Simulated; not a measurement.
# Tb6In2N2, r2SCAN +U: a self-consistent calculation at fixed positions

Program: an electronic-structure code (development build), plane waves with its own PAW datasets. The cell is disordered. It was generated, and needn't be a real material.

## Input

Lengths are in Å, energies in eV and positions fractional. Keys for the starting density, mixing and convergence are left out.

```yaml
crystal:
  lattice:
    - [7.515496, -1.034243, 0.452792]
    - [-0.709614, 6.058056, -0.207271]
    - [-0.146955, 0.259515, 5.436784]
  atoms:
    - { symbol: Tb, position: [0.866749, 0.006988, 0.154802] }
    - { symbol: Tb, position: [0.066251, 0.597816, 0.198451] }
    - { symbol: Tb, position: [0.597612, 0.580715, 0.900704] }
    - { symbol: Tb, position: [0.414751, 0.001123, 0.827768] }
    - { symbol: Tb, position: [0.334946, 0.263439, 0.318043] }
    - { symbol: Tb, position: [0.84344, 0.282668, 0.648538] }
    - { symbol: In, position: [0.21612, 0.355507, 0.816979] }
    - { symbol: In, position: [0.442049, 0.816708, 0.334316] }
    - { symbol: "N", position: [0.657951, 0.554806, 0.354361] }
    - { symbol: "N", position: [0.18121, 0.689363, 0.626853] }
kpoints:
  mp_grid: { grid: [3, 3, 4], shift: [0.0, 0.0, 0.0] }
magnetization:
  spin_polarized: false
scf:
  occupations: { method: gaussian, width: 0.0234 }
hamiltonian:
  pseudopotentials: { kind: paw }
  xc: r2scan
  hubbard:
    projectors: all-electron-ortho-atomic
    sites: [{ species: Tb, l: f, u_eff: 6.27 }]
basis:
  ecutwfc: 500
```

## Result

- Free energy: -71694.6358 eV per cell, -7169.4636 eV per atom (its zero depends on the PAW datasets)
- Energy extrapolated to zero smearing: -71694.6351 eV per cell
- Valence electrons: 150
- k-points at the start of the run: 19
- Spin: not polarised

Electrons near each atom are the smooth valence density's integral over a sphere (radii in Å: Tb 1.40, In 1.40, N 1.02). The spheres may overlap, only waves up to 11 Å⁻¹ are summed, and the values aren't ionic charges.

| Atom | Electrons |
|---|---|
| Tb 1 | 16.73 |
| Tb 2 | 16.75 |
| Tb 3 | 16.79 |
| Tb 4 | 16.83 |
| Tb 5 | 16.79 |
| Tb 6 | 16.75 |
| In 7 | 11.83 |
| In 8 | 11.67 |
| N 9 | 4.53 |
| N 10 | 4.57 |

Eigenvalues of the Hubbard occupation matrices (for one spin):

- Tb 1 4f: 0.01 0.01 0.01 1.00 1.00 1.00 1.00
- Tb 2 4f: 0.01 0.01 0.01 1.00 1.00 1.00 1.00
- Tb 3 4f: 0.01 0.01 0.01 1.00 1.00 1.00 1.00
- Tb 4 4f: 0.01 0.01 0.01 1.00 1.00 1.00 1.00
- Tb 5 4f: 0.01 0.01 0.02 1.00 1.00 1.00 1.00
- Tb 6 4f: 0.01 0.01 0.01 1.00 1.00 1.00 1.00

Long-wave Fourier components of the smooth valence density, as its integral over the cell times exp(-iG·r), in electrons:

| h k l | d, Å | Re | Im |
|---|---|---|---|
| 1 0 0 | 7.351 | -9.92 | -9.53 |
| 0 1 0 | 5.904 | -7.99 | -8.52 |
| 0 0 1 | 5.441 | 11.4 | -6.33 |
| 1 -1 0 | 5.304 | -5.21 | 11.1 |
| 1 0 1 | 4.441 | -6.63 | -8.54 |
| 1 0 -1 | 4.309 | 2.76 | 16.0 |
| 1 1 0 | 4.123 | -10.3 | -6.02 |
| 0 1 1 | 4.050 | 16.3 | 7.35 |
| 0 1 -1 | 3.954 | -11.8 | 13.6 |
| 1 -1 1 | 3.800 | 16.1 | -11.0 |
| 1 -1 -1 | 3.796 | 13.7 | 13.7 |
| 2 0 0 | 3.675 | 1.20 | 21.6 |
| 2 -1 0 | 3.548 | -25.4 | 20.6 |
| 1 1 1 | 3.342 | 23.8 | 7.96 |

This state isn't known to be the ground state.
